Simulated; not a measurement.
# Au8Be8, PBE: a self-consistent calculation at fixed positions

Program: an electronic-structure code (development build), plane waves with its own PAW datasets. The cell is strained, with displaced atoms. It was generated, and needn't be a real material.

## Input

Lengths are in Å, energies in eV and positions fractional. Keys for the starting density, mixing and convergence are left out.

```yaml
crystal:
  lattice:
    - [4.7357, -0.002333, -4.709737]
    - [-0.005264, 4.729271, -0.002931]
    - [4.747614, -0.008195, 4.721651]
  atoms:
    - { symbol: Au, position: [0.981352, 0.128437, 0.144843] }
    - { symbol: Au, position: [0.498917, 0.143626, 0.653075] }
    - { symbol: Au, position: [0.353341, 0.82432, 0.993551] }
    - { symbol: Au, position: [0.835064, 0.861276, 0.49627] }
    - { symbol: Au, position: [0.41839, 0.338688, 0.24172] }
    - { symbol: Au, position: [0.894987, 0.350914, 0.728812] }
    - { symbol: Au, position: [0.279156, 0.658882, 0.602129] }
    - { symbol: Au, position: [0.760953, 0.648533, 0.065713] }
    - { symbol: Be, position: [0.991938, 0.849734, 0.861757] }
    - { symbol: Be, position: [0.509441, 0.875881, 0.356219] }
    - { symbol: Be, position: [0.156277, 0.161311, 0.476267] }
    - { symbol: Be, position: [0.656618, 0.144086, 0.007948] }
    - { symbol: Be, position: [0.114349, 0.643535, 0.236144] }
    - { symbol: Be, position: [0.609066, 0.659117, 0.738755] }
    - { symbol: Be, position: [0.255972, 0.353609, 0.911547] }
    - { symbol: Be, position: [0.752704, 0.325424, 0.399502] }
kpoints:
  mp_grid: { grid: [3, 4, 3], shift: [0.0, 0.5, 0.5] }
magnetization:
  spin_polarized: false
scf:
  occupations: { method: fermi_dirac }
  lower_state_search: "off"
hamiltonian:
  pseudopotentials: { kind: paw }
  xc: pbe
basis:
  ecutwfc: 420
```

## Result

- Free energy: -105938.1130 eV per cell, -6621.1321 eV per atom (its zero depends on the PAW datasets)
- Energy extrapolated to zero smearing: -105938.0478 eV per cell
- Valence electrons: 168
- k-points at the start of the run: 18
- Spin: not polarised

Electrons near each atom are the smooth valence density's integral over a sphere (radii in Å: Au 1.40, Be 1.31). The spheres may overlap, only waves up to 11 Å⁻¹ are summed, and the values aren't ionic charges.

| Atom | Electrons |
|---|---|
| Au 1 | 18.08 |
| Au 2 | 18.07 |
| Au 3 | 18.04 |
| Au 4 | 18.05 |
| Au 5 | 18.04 |
| Au 6 | 18.01 |
| Au 7 | 18.00 |
| Au 8 | 18.08 |
| Be 9 | 2.05 |
| Be 10 | 2.04 |
| Be 11 | 1.81 |
| Be 12 | 2.05 |
| Be 13 | 1.81 |
| Be 14 | 2.16 |
| Be 15 | 1.88 |
| Be 16 | 2.04 |

Long-wave Fourier components of the smooth valence density, as its integral over the cell times exp(-iG·r), in electrons:

| h k l | d, Å | Re | Im |
|---|---|---|---|
| 0 0 1 | 6.696 | 1.43 | 3.64 |
| 1 0 0 | 6.679 | -5.14 | 5.46 |
| 1 0 1 | 4.742 | 2.59 | -1.90 |
| 0 1 0 | 4.729 | 2.54 | 1.97 |
| 1 0 -1 | 4.716 | 1.91 | 2.06 |
| 0 1 -1 | 3.867 | 0.17 | 6.55 |
| 1 -1 0 | 3.861 | -1.01 | 2.91 |
| 0 1 1 | 3.858 | -5.54 | 1.08 |
| 1 1 0 | 3.858 | 5.47 | 0.78 |
| 1 -1 1 | 3.352 | 0.93 | -46.7 |
| 0 0 2 | 3.348 | 5.48 | -46.4 |
| 1 1 1 | 3.345 | 7.27 | -42.1 |
| 1 1 -1 | 3.341 | -4.76 | -36.3 |
| 2 0 0 | 3.339 | 0.48 | 53.5 |

This state isn't known to be the ground state.
